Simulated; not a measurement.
# Sb4C8, r2SCAN with spin-orbit coupling: a self-consistent calculation at fixed positions

Program: an electronic-structure code (development build), plane waves with its own PAW datasets. The cell is a known structure type with other elements put in, at an estimated volume. It was generated, and needn't be a real material.

## Input

Lengths are in Å, energies in eV and positions fractional. Keys for the starting density, mixing and convergence are left out.

```yaml
crystal:
  lattice:
    - [0.0, 4.79233, 0.0]
    - [5.97505, -2.396165, 0.0]
    - [1.3415, 0.0, -5.164887]
  atoms:
    - { symbol: Sb, position: [0.5, 0.5, 0.0] }
    - { symbol: Sb, position: [0.0, 0.5, 0.5] }
    - { symbol: Sb, position: [0.2865, 0.0, 0.75] }
    - { symbol: Sb, position: [0.7135, 0.0, 0.25] }
    - { symbol: C, position: [0.2424, 0.3816, 0.3251] }
    - { symbol: C, position: [0.8608, 0.6184, 0.1749] }
    - { symbol: C, position: [0.7576, 0.6184, 0.6749] }
    - { symbol: C, position: [0.1392, 0.3816, 0.8251] }
    - { symbol: C, position: [0.5078, 0.1892, 0.0363] }
    - { symbol: C, position: [0.3186, 0.8108, 0.4637] }
    - { symbol: C, position: [0.4922, 0.8108, 0.9637] }
    - { symbol: C, position: [0.6814, 0.1892, 0.5363] }
kpoints:
  mp_grid: { grid: [4, 3, 4], shift: [0.5, 0.0, 0.0] }
magnetization:
  noncollinear: true
  spin_orbit: true
scf:
  occupations: { method: fermi_dirac, width: 0.0115 }
hamiltonian:
  pseudopotentials: { kind: paw_fr }
  xc: r2scan
basis:
  ecutwfc: 500
```

## Result

- Free energy: -27925.2094 eV per cell, -2327.1008 eV per atom (its zero depends on the PAW datasets)
- Energy extrapolated to zero smearing: -27925.2075 eV per cell
- Valence electrons: 92
- k-points at the start of the run: 24
- Spin: spinor wavefunctions, with every site's spin moment under 0.01 μB

Electrons near each atom are the smooth valence density's integral over a sphere (radii in Å: Sb 1.40, C 1.06). The spheres may overlap, only waves up to 11 Å⁻¹ are summed, and the values aren't ionic charges.

| Atom | Electrons |
|---|---|
| Sb 1 | 14.70 |
| Sb 2 | 14.70 |
| Sb 3 | 13.58 |
| Sb 4 | 13.58 |
| C 5 | 3.79 |
| C 6 | 3.78 |
| C 7 | 3.79 |
| C 8 | 3.78 |
| C 9 | 3.87 |
| C 10 | 3.87 |
| C 11 | 3.87 |
| C 12 | 3.87 |

Long-wave Fourier components of the smooth valence density, as its integral over the cell times exp(-iG·r), in electrons:

| h k l | d, Å | Re | Im |
|---|---|---|---|
| 0 1 0 | 5.783 | -5.00 | 0.00 |
| 1 0 0 | 4.427 | -9.70 | 0.00 |
| 1 -1 0 | 4.427 | -9.69 | 0.00 |
| 1 0 1 | 3.534 | -4.40 | 0.00 |
| 1 -1 -1 | 3.534 | 4.40 | 0.00 |
| 1 0 -1 | 3.212 | -36.1 | 0.00 |
| 1 -1 1 | 3.212 | 36.1 | 0.00 |
| 1 1 0 | 3.004 | -10.3 | 0.00 |
| 1 -2 0 | 3.004 | -10.3 | 0.00 |
| 0 2 0 | 2.892 | 28.4 | 0.00 |
| 1 1 1 | 2.851 | 30.9 | 0.00 |
| 1 -2 -1 | 2.851 | -30.9 | 0.00 |
| 0 1 2 | 2.615 | -24.3 | 0.00 |
| 0 0 2 | 2.582 | 2.53 | 0.00 |

A later search on this cell and these settings reached a state 6.5 meV per atom lower, so the state above isn't the ground state.
